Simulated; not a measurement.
# Zn4Na4O6N, r2SCAN: a self-consistent calculation at fixed positions

Program: an electronic-structure code (development build), plane waves with its own PAW datasets. The cell is a crystal's, with a point defect. It was generated, and needn't be a real material.

## Input

Lengths are in Å, energies in eV and positions fractional. Keys for the starting density, mixing and convergence are left out.

```yaml
crystal:
  lattice:
    - [5.92446, 0.0284, 0.017677]
    - [0.029044, 6.004505, -0.022781]
    - [-2.755888, -0.033264, 5.293732]
  atoms:
    - { symbol: Zn, position: [0.328076, 0.124199, 0.067966] }
    - { symbol: Zn, position: [0.664016, 0.620358, 0.428941] }
    - { symbol: Zn, position: [0.660306, 0.86893, 0.924155] }
    - { symbol: Zn, position: [0.338152, 0.374662, 0.579002] }
    - { symbol: Na, position: [0.162866, 0.840689, 0.412363] }
    - { symbol: Na, position: [0.853483, 0.351107, 0.096838] }
    - { symbol: Na, position: [0.847824, 0.147449, 0.586455] }
    - { symbol: Na, position: [0.156974, 0.646179, 0.904841] }
    - { symbol: O, position: [0.37198, 0.43128, 0.248295] }
    - { symbol: O, position: [0.633631, 0.923388, 0.253134] }
    - { symbol: O, position: [0.635869, 0.56928, 0.760064] }
    - { symbol: O, position: [0.380153, 0.084115, 0.750135] }
    - { symbol: O, position: [0.007057, 0.002669, 0.000232] }
    - { symbol: O, position: [0.995443, 0.508399, 0.490765] }
    - { symbol: "N", position: [0.409035, 0.350195, 0.920761] }
kpoints:
  mp_grid: { grid: [4, 3, 4], shift: [0.5, 0.5, 0.5] }
magnetization:
  spin_polarized: false
scf:
  occupations: { method: fermi_dirac }
  lower_state_search: "off"
hamiltonian:
  pseudopotentials: { kind: paw }
  xc: r2scan
basis:
  ecutwfc: 500
```

## Result

- Free energy: -23052.8699 eV per cell, -1536.8580 eV per atom (its zero depends on the PAW datasets)
- Energy extrapolated to zero smearing: -23052.7996 eV per cell
- Valence electrons: 125
- k-points at the start of the run: 24
- Spin: not polarised

Electrons near each atom are the smooth valence density's integral over a sphere (radii in Å: Zn 1.40, Na 1.40, O 0.95, N 1.02). The spheres may overlap, only waves up to 11 Å⁻¹ are summed, and the values aren't ionic charges.

| Atom | Electrons |
|---|---|
| Zn 1 | 12.23 |
| Zn 2 | 11.74 |
| Zn 3 | 11.58 |
| Zn 4 | 12.01 |
| Na 5 | 8.35 |
| Na 6 | 8.49 |
| Na 7 | 8.36 |
| Na 8 | 8.46 |
| O 9 | 5.65 |
| O 10 | 5.66 |
| O 11 | 5.66 |
| O 12 | 5.66 |
| O 13 | 5.68 |
| O 14 | 5.69 |
| N 15 | 4.75 |

Long-wave Fourier components of the smooth valence density, as its integral over the cell times exp(-iG·r), in electrons:

| h k l | d, Å | Re | Im |
|---|---|---|---|
| 0 1 0 | 6.004 | -4.16 | -3.35 |
| 0 0 1 | 5.302 | 4.01 | 2.47 |
| 1 0 0 | 5.263 | -11.1 | -2.71 |
| 1 0 -1 | 5.079 | -4.71 | -0.19 |
| 0 1 -1 | 3.989 | 15.8 | -2.45 |
| 1 1 0 | 3.968 | -10.0 | 3.26 |
| 0 1 1 | 3.959 | 19.4 | -4.30 |
| 1 -1 0 | 3.948 | 14.0 | -1.41 |
| 1 1 -1 | 3.901 | -3.10 | 2.48 |
| 1 -1 -1 | 3.854 | -2.15 | -3.70 |
| 1 0 1 | 3.092 | -1.09 | -4.94 |
| 0 2 0 | 3.002 | 10.5 | 2.05 |
| 1 0 -2 | 2.980 | 17.7 | 1.45 |
| 2 0 -1 | 2.959 | 2.46 | 0.42 |

This state isn't known to be the ground state.
